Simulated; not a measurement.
# Cu2Sc2O4, revPBE0: a self-consistent calculation at fixed positions

Program: an electronic-structure code (development build), plane waves with its own PAW datasets. The cell is strained, with displaced atoms. It was generated, and needn't be a real material.

## Input

Lengths are in Å, energies in eV and positions fractional. Keys for the starting density, mixing and convergence are left out.

```yaml
crystal:
  lattice:
    - [1.603275, 2.797071, 0.009809]
    - [-1.58156, 2.784534, 0.016632]
    - [-0.024198, 0.054141, 11.232474]
  atoms:
    - { symbol: Cu, position: [0.326373, 0.329401, 0.265668] }
    - { symbol: Cu, position: [0.625179, 0.693159, 0.749752] }
    - { symbol: Sc, position: [0.005548, 0.984798, 0.992579] }
    - { symbol: Sc, position: [0.044477, 0.93676, 0.499239] }
    - { symbol: O, position: [0.322992, 0.365266, 0.096387] }
    - { symbol: O, position: [0.677112, 0.670301, 0.582269] }
    - { symbol: O, position: [0.305638, 0.342523, 0.408714] }
    - { symbol: O, position: [0.667634, 0.719789, 0.919703] }
kpoints:
  mp_grid: { grid: [4, 4, 1], shift: [0, 0, 0] }
magnetization:
  spin_polarized: false
scf:
  occupations: { method: fermi_dirac, width: 0.0258 }
hamiltonian:
  pseudopotentials: { kind: paw }
  xc: revpbe0
basis:
  ecutwfc: 420
```

## Result

The hybrid ran on the mesh above. Its free energy and density were then corrected to a 6×6×2 mesh, by adding the change that a revPBE run showed between the two meshes.

- Free energy: -19812.7156 eV per cell, -2476.5894 eV per atom (its zero depends on the PAW datasets)
- Valence electrons: 84
- k-points at the start of the run: 10
- Spin: not polarised

Electrons near each atom are the smooth valence density's integral over a sphere (radii in Å: Cu 1.40, Sc 1.40, O 0.95). The spheres may overlap, only waves up to 11 Å⁻¹ are summed, and the values aren't ionic charges.

| Atom | Electrons |
|---|---|
| Cu 1 | 19.66 |
| Cu 2 | 18.77 |
| Sc 3 | 10.22 |
| Sc 4 | 10.26 |
| O 5 | 5.77 |
| O 6 | 5.84 |
| O 7 | 6.01 |
| O 8 | 5.87 |

Long-wave Fourier components of the smooth valence density, as its integral over the cell times exp(-iG·r), in electrons:

| h k l | d, Å | Re | Im |
|---|---|---|---|
| 0 0 1 | 11.232 | -1.91 | -0.35 |
| 0 0 2 | 5.616 | -6.39 | 3.98 |
| 0 0 3 | 3.744 | 4.32 | 0.40 |
| 0 0 4 | 2.808 | 29.0 | -3.69 |
| 1 1 0 | 2.791 | -12.1 | 1.04 |
| 1 0 0 | 2.776 | -12.4 | -4.62 |
| 0 1 0 | 2.757 | -8.54 | 4.86 |
| 1 1 1 | 2.714 | 32.1 | 1.18 |
| 1 1 -1 | 2.702 | -30.2 | -2.12 |
| 1 0 1 | 2.695 | -29.6 | -0.56 |
| 1 0 -1 | 2.694 | 30.3 | 6.01 |
| 0 1 1 | 2.683 | -30.7 | 3.76 |
| 0 1 -1 | 2.672 | 34.2 | -3.13 |
| 1 1 2 | 2.509 | 16.8 | -0.43 |

This state isn't known to be the ground state.
